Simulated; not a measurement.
# O, a composed functional: a self-consistent calculation at fixed positions

Program: an electronic-structure code (development build), plane waves with its own PAW datasets. The system is an isolated atom, molecule or cluster in a periodic box.

## Input

Lengths are in Å, energies in eV and positions fractional. Keys for the starting density, mixing and convergence are left out.

```yaml
crystal:
  lattice:
    - [9.787309, 0.0, 0.0]
    - [0.0, 11.873452, 0.0]
    - [0.0, 0.0, 9.02608]
  atoms:
    - { symbol: O, position: [0.154102, 0.929325, 0.39053] }
kpoints:
  mp_grid: { grid: [1, 1, 1], shift: [0.0, 0.0, 0.0] }
magnetization:
  spin_polarized: false
scf:
  occupations: { method: fermi_dirac }
  lower_state_search: "off"
hamiltonian:
  pseudopotentials: { kind: paw }
  xc: { exchange: r2scan, correlation: pbe }
basis:
  ecutwfc: 500
```

## Result

- Free energy: -560.3971 eV per cell, -560.3971 eV per atom (its zero depends on the PAW datasets)
- Energy extrapolated to zero smearing: -560.2062 eV per cell
- Valence electrons: 6
- k-points at the start of the run: 1
- Spin: not polarised

Electrons near each atom are the smooth valence density's integral over a sphere (radii in Å: O 0.95). The spheres may overlap, only waves up to 11 Å⁻¹ are summed, and the values aren't ionic charges.

| Atom | Electrons |
|---|---|
| O 1 | 5.03 |

Long-wave Fourier components of the smooth valence density, as its integral over the cell times exp(-iG·r), in electrons:

| h k l | d, Å | Re | Im |
|---|---|---|---|
| 0 1 0 | 11.873 | 5.29 | 2.51 |
| 1 0 0 | 9.787 | 3.28 | -4.77 |
| 0 0 1 | 9.026 | -4.44 | -3.65 |
| 1 1 0 | 7.552 | 4.89 | -2.83 |
| 1 -1 0 | 7.552 | 0.89 | -5.58 |
| 0 1 1 | 7.186 | -2.39 | -5.08 |
| 0 1 -1 | 7.186 | -5.44 | 1.35 |
| 1 0 1 | 6.635 | -5.33 | 1.54 |
| 1 0 -1 | 6.635 | 0.47 | 5.53 |
| 0 2 0 | 5.937 | 3.43 | 4.22 |
| 1 1 1 | 5.792 | -5.35 | -0.88 |
| 1 1 -1 | 5.792 | -1.90 | 5.07 |
| 1 -1 1 | 5.792 | -4.06 | 3.59 |
| 1 -1 -1 | 5.792 | 2.73 | 4.68 |

This state isn't known to be the ground state.
